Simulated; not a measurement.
# MgZnSb2As, a composed functional: a self-consistent calculation at fixed positions

Program: an electronic-structure code (development build), plane waves with its own PAW datasets. The cell is a crystal's, with a point defect. It was generated, and needn't be a real material.

## Input

Lengths are in Å, energies in eV and positions fractional. Keys for the starting density, mixing and convergence are left out.

```yaml
crystal:
  lattice:
    - [2.245641, 3.905277, 0.001169]
    - [-2.273105, 3.921133, -0.066535]
    - [0.11497, -0.064085, 7.715971]
  atoms:
    - { symbol: Mg, position: [0.344256, 0.340699, 0.613592] }
    - { symbol: Zn, position: [0.663125, 0.66065, 0.385663] }
    - { symbol: Sb, position: [0.314016, 0.328703, 0.276672] }
    - { symbol: Sb, position: [0.661053, 0.670139, 0.740598] }
    - { symbol: As, position: [0.015478, 0.005707, 0.006062] }
kpoints:
  mp_grid: { grid: [5, 5, 3], shift: [0.5, 0.5, 0.0] }
magnetization:
  spin_polarized: false
scf:
  occupations: { method: fermi_dirac }
  lower_state_search: "off"
hamiltonian:
  pseudopotentials: { kind: paw }
  xc: { exchange: r2scan, correlation: pbesol }
basis:
  ecutwfc: 500
```

## Result

- Free energy: -23144.6533 eV per cell, -4628.9307 eV per atom (its zero depends on the PAW datasets)
- Energy extrapolated to zero smearing: -23144.6114 eV per cell
- Valence electrons: 67
- k-points at the start of the run: 38
- Spin: not polarised

Electrons near each atom are the smooth valence density's integral over a sphere (radii in Å: Mg 1.40, Zn 1.40, Sb 1.40, As 1.40). The spheres may overlap, only waves up to 11 Å⁻¹ are summed, and the values aren't ionic charges.

| Atom | Electrons |
|---|---|
| Mg 1 | 9.04 |
| Zn 2 | 11.19 |
| Sb 3 | 13.12 |
| Sb 4 | 13.15 |
| As 5 | 13.52 |

Long-wave Fourier components of the smooth valence density, as its integral over the cell times exp(-iG·r), in electrons:

| h k l | d, Å | Re | Im |
|---|---|---|---|
| 0 0 1 | 7.713 | -4.56 | -1.68 |
| 0 1 0 | 3.924 | -8.05 | 1.03 |
| 1 1 0 | 3.913 | -7.86 | -3.85 |
| 1 0 0 | 3.901 | -7.73 | -0.24 |
| 0 0 2 | 3.856 | -6.74 | 3.04 |
| 0 1 -1 | 3.546 | 27.1 | -0.45 |
| 1 1 -1 | 3.513 | 11.0 | -2.92 |
| 1 0 1 | 3.506 | 10.2 | -2.67 |
| 1 1 1 | 3.466 | 23.8 | 0.28 |
| 1 0 -1 | 3.457 | 26.7 | 0.34 |
| 0 1 1 | 3.450 | 10.5 | -0.47 |
| 0 1 -2 | 2.798 | 25.1 | 1.54 |
| 1 1 -2 | 2.769 | 7.09 | 2.61 |
| 1 0 2 | 2.767 | 6.51 | -2.22 |

This state isn't known to be the ground state.
